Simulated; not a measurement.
# Cs2ZnN2, a composed functional: a self-consistent calculation at fixed positions

Program: an electronic-structure code (development build), plane waves with its own PAW datasets. The cell is a known structure type with other elements put in, then strained and with its atoms displaced. It was generated, and needn't be a real material.

## Input

Lengths are in Å, energies in eV and positions fractional. Keys for the starting density, mixing and convergence are left out.

```yaml
crystal:
  lattice:
    - [-0.119247, 4.260875, -0.080679]
    - [4.481717, -0.119247, -0.201245]
    - [2.49762, 2.197653, -7.393988]
  atoms:
    - { symbol: Cs, position: [0.313375, 0.335137, 0.31235] }
    - { symbol: Cs, position: [0.63734, 0.662269, 0.688063] }
    - { symbol: Zn, position: [0.000853, 0.987267, 0.99838] }
    - { symbol: "N", position: [0.141347, 0.141436, 0.717536] }
    - { symbol: "N", position: [0.856212, 0.838886, 0.295597] }
kpoints:
  mp_grid: { grid: [5, 4, 3], shift: [0.5, 0.5, 0.0] }
magnetization:
  spin_polarized: false
scf:
  occupations: { method: fermi_dirac }
  lower_state_search: "off"
hamiltonian:
  pseudopotentials: { kind: paw }
  xc: { exchange: r2scan, correlation: pbesol }
basis:
  ecutwfc: 500
```

## Result

- Free energy: -15489.8952 eV per cell, -3097.9790 eV per atom (its zero depends on the PAW datasets)
- Energy extrapolated to zero smearing: -15489.7975 eV per cell
- Valence electrons: 40
- k-points at the start of the run: 30
- Spin: not polarised

Electrons near each atom are the smooth valence density's integral over a sphere (radii in Å: Cs 1.40, Zn 1.40, N 1.02). The spheres may overlap, only waves up to 11 Å⁻¹ are summed, and the values aren't ionic charges.

| Atom | Electrons |
|---|---|
| Cs 1 | 6.71 |
| Cs 2 | 6.71 |
| Zn 3 | 11.18 |
| N 4 | 4.48 |
| N 5 | 4.45 |

Long-wave Fourier components of the smooth valence density, as its integral over the cell times exp(-iG·r), in electrons:

| h k l | d, Å | Re | Im |
|---|---|---|---|
| 0 0 1 | 7.227 | 3.15 | 0.23 |
| 0 1 1 | 4.377 | 9.36 | 0.96 |
| 0 1 0 | 4.160 | 9.58 | 1.04 |
| 1 0 1 | 4.126 | 9.19 | -0.99 |
| 1 0 0 | 4.037 | 9.94 | -0.77 |
| 0 0 2 | 3.614 | -3.86 | 0.78 |
| 0 1 2 | 3.432 | 9.44 | 1.08 |
| 1 0 2 | 3.254 | 8.73 | 1.64 |
| 1 -1 0 | 3.171 | 22.3 | -0.16 |
| 0 1 -1 | 3.137 | 8.45 | -0.01 |
| 1 0 -1 | 3.127 | 8.47 | 0.53 |
| 1 1 1 | 2.995 | 21.1 | 1.85 |
| 1 -1 -1 | 2.941 | 4.93 | -1.09 |
| 1 -1 1 | 2.868 | 4.20 | -0.73 |

This state isn't known to be the ground state.
